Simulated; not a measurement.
# Li4Be2Si2O8Sm4Bi4, r2SCAN: a self-consistent calculation at fixed positions

Program: an electronic-structure code (development build), plane waves with its own PAW datasets. The cell is a stack of two films. It was generated, and needn't be a real material.

## Input

Lengths are in Å, energies in eV and positions fractional. Keys for the starting density, mixing and convergence are left out.

```yaml
crystal:
  lattice:
    - [4.739378, 0.013523, -0.024528]
    - [-0.013137, -4.604229, 0.061161]
    - [-0.098099, -0.251811, 19.15915]
  atoms:
    - { symbol: Li, position: [0.739314, 0.283241, 0.063432] }
    - { symbol: Li, position: [0.39581, 0.793672, 0.242608] }
    - { symbol: Li, position: [0.872567, 0.793496, 0.135293] }
    - { symbol: Li, position: [0.241643, 0.297424, 0.298028] }
    - { symbol: Be, position: [0.904834, 0.83147, 0.311111] }
    - { symbol: Be, position: [0.271499, 0.293395, 0.138162] }
    - { symbol: Si, position: [0.725649, 0.328609, 0.217291] }
    - { symbol: Si, position: [0.363535, 0.796301, 0.04958] }
    - { symbol: O, position: [0.670963, 0.64384, 0.24969] }
    - { symbol: O, position: [0.387415, 0.164134, 0.072951] }
    - { symbol: O, position: [0.722866, 0.689437, 0.038054] }
    - { symbol: O, position: [0.448799, 0.233328, 0.214038] }
    - { symbol: O, position: [0.215015, 0.708411, 0.30561] }
    - { symbol: O, position: [0.938894, 0.23856, 0.136997] }
    - { symbol: O, position: [0.909031, 0.12982, 0.294086] }
    - { symbol: O, position: [0.249491, 0.656715, 0.120942] }
    - { symbol: Sm, position: [0.539316, 0.004742, 0.418493], spin: 5.0 }
    - { symbol: Sm, position: [0.051577, 0.456602, 0.586323], spin: 5.0 }
    - { symbol: Sm, position: [0.55848, 0.950505, 0.750921], spin: -5.0 }
    - { symbol: Sm, position: [0.027411, 0.547632, 0.895768], spin: -5.0 }
    - { symbol: Bi, position: [0.097449, 0.512884, 0.417971] }
    - { symbol: Bi, position: [0.539431, 0.027858, 0.583795] }
    - { symbol: Bi, position: [0.057693, 0.503644, 0.748421] }
    - { symbol: Bi, position: [0.550128, 0.952852, 0.918708] }
kpoints:
  mp_grid: { grid: [4, 4, 1], shift: [0.0, 0.0, 0.0] }
magnetization:
  spin_polarized: true
scf:
  occupations: { method: fermi_dirac, width: 0.0831 }
hamiltonian:
  pseudopotentials: { kind: paw }
  xc: r2scan
basis:
  ecutwfc: 500
```

## Result

- Free energy: -89528.1722 eV per cell, -3730.3405 eV per atom (its zero depends on the PAW datasets)
- Energy extrapolated to zero smearing: -89528.0479 eV per cell
- Valence electrons: 196
- k-points at the start of the run: 10
- Spin: collinear
- Total spin moment of the cell: about 0.7 μB

Electrons near each atom are the smooth valence density's integral over a sphere (radii in Å: Li 1.40, Be 1.31, Si 1.40, O 0.95, Sm 1.40, Bi 1.40). The spheres may overlap, only waves up to 11 Å⁻¹ are summed, and the values aren't ionic charges. The spin moments are the program's own, from other spheres that don't overlap.

| Atom | Electrons | Spin moment, μB |
|---|---|---|
| Li 1 | 4.57 | 0.00 |
| Li 2 | 6.42 | 0.00 |
| Li 3 | 3.25 | 0.00 |
| Li 4 | 4.16 | 0.00 |
| Be 5 | 4.56 | 0.00 |
| Be 6 | 4.80 | 0.00 |
| Si 7 | 7.07 | 0.00 |
| Si 8 | 5.29 | 0.00 |
| O 9 | 5.96 | 0.00 |
| O 10 | 5.91 | 0.00 |
| O 11 | 5.71 | 0.03 |
| O 12 | 6.15 | 0.00 |
| O 13 | 5.81 | 0.10 |
| O 14 | 5.81 | 0.00 |
| O 15 | 5.89 | 0.00 |
| O 16 | 5.92 | 0.00 |
| Sm 17 | 13.73 | 5.59 |
| Sm 18 | 13.69 | 5.57 |
| Sm 19 | 13.66 | -5.53 |
| Sm 20 | 13.73 | -5.47 |
| Bi 21 | 13.04 | 0.01 |
| Bi 22 | 13.08 | -0.06 |
| Bi 23 | 13.16 | 0.04 |
| Bi 24 | 13.02 | 0.05 |

Long-wave Fourier components of the smooth valence density, as its integral over the cell times exp(-iG·r), in electrons:

| h k l | d, Å | Re | Im |
|---|---|---|---|
| 0 0 1 | 19.153 | -1.47 | -5.40 |
| 0 0 2 | 9.577 | -6.73 | 3.33 |
| 0 0 3 | 6.385 | -1.42 | -0.78 |
| 0 0 4 | 4.788 | -10.4 | -2.22 |
| 1 0 0 | 4.739 | -4.88 | -3.67 |
| 1 0 -1 | 4.611 | 0.07 | 3.49 |
| 0 1 0 | 4.603 | -2.58 | 5.90 |
| 1 0 1 | 4.590 | -7.16 | 10.9 |
| 0 1 1 | 4.503 | -8.04 | 8.22 |
| 0 1 -1 | 4.449 | 4.95 | 9.13 |
| 1 0 -2 | 4.265 | -6.30 | -3.27 |
| 1 0 2 | 4.230 | -3.69 | 4.58 |
| 0 1 2 | 4.192 | -11.5 | 1.12 |
| 0 1 -2 | 4.107 | 19.4 | -2.03 |

This state isn't known to be the ground state. An open f shell has many self-consistent states, and a run often ends in a higher one.
